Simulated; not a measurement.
# Cs2Gd2S4, r2SCAN: a self-consistent calculation at fixed positions

Program: an electronic-structure code (development build), plane waves with its own PAW datasets. The cell is strained, with displaced atoms. It was generated, and needn't be a real material.

## Input

Lengths are in Å, energies in eV and positions fractional. Keys for the starting density, mixing and convergence are left out.

```yaml
crystal:
  lattice:
    - [6.311673, 3.79209, 0.051697]
    - [-2.063337, 3.721849, 0.07124]
    - [-2.102633, 1.378035, 8.36916]
  atoms:
    - { symbol: Cs, position: [0.990794, 0.983494, 0.008547] }
    - { symbol: Cs, position: [0.503244, 0.496028, 0.004542] }
    - { symbol: Gd, position: [0.244564, 0.23087, 0.493722] }
    - { symbol: Gd, position: [0.756889, 0.729717, 0.503023] }
    - { symbol: S, position: [0.138945, 0.639132, 0.706667] }
    - { symbol: S, position: [0.622458, 0.172755, 0.699688] }
    - { symbol: S, position: [0.373004, 0.85214, 0.311969] }
    - { symbol: S, position: [0.899397, 0.389638, 0.280177] }
kpoints:
  mp_grid: { grid: [3, 5, 2], shift: [0.5, 0.0, 0.5] }
magnetization:
  spin_polarized: false
scf:
  occupations: { method: fermi_dirac, width: 0.065 }
  lower_state_search: standard
hamiltonian:
  pseudopotentials: { kind: paw }
  xc: r2scan
basis:
  ecutwfc: 500
```

## Result

- Free energy: -33686.0499 eV per cell, -4210.7562 eV per atom (its zero depends on the PAW datasets)
- Energy extrapolated to zero smearing: -33685.9680 eV per cell
- Valence electrons: 78
- k-points at the start of the run: 15
- Spin: not polarised

Electrons near each atom are the smooth valence density's integral over a sphere (radii in Å: Cs 1.40, Gd 1.40, S 1.32). The spheres may overlap, only waves up to 11 Å⁻¹ are summed, and the values aren't ionic charges.

| Atom | Electrons |
|---|---|
| Cs 1 | 6.71 |
| Cs 2 | 6.70 |
| Gd 3 | 15.62 |
| Gd 4 | 15.59 |
| S 5 | 5.25 |
| S 6 | 5.26 |
| S 7 | 5.29 |
| S 8 | 5.28 |

Long-wave Fourier components of the smooth valence density, as its integral over the cell times exp(-iG·r), in electrons:

| h k l | d, Å | Re | Im |
|---|---|---|---|
| 0 0 1 | 8.338 | -24.0 | -0.91 |
| 1 0 0 | 7.294 | 1.42 | -0.51 |
| 1 0 -1 | 5.891 | 0.56 | 2.52 |
| 1 0 1 | 5.161 | -1.17 | 0.02 |
| 0 0 2 | 4.169 | 22.1 | -0.41 |
| 0 1 1 | 4.152 | 0.00 | -0.19 |
| 0 1 0 | 4.087 | -1.52 | 0.53 |
| 1 0 -2 | 3.846 | -2.54 | 1.12 |
| 1 1 0 | 3.677 | -14.3 | -2.28 |
| 2 0 0 | 3.647 | -15.2 | 0.43 |
| 1 1 1 | 3.616 | 18.2 | 5.33 |
| 1 -1 -1 | 3.601 | -13.1 | 3.28 |
| 2 0 -1 | 3.517 | 18.5 | 1.63 |
| 1 -1 0 | 3.464 | 17.7 | -3.76 |

This state isn't known to be the ground state.
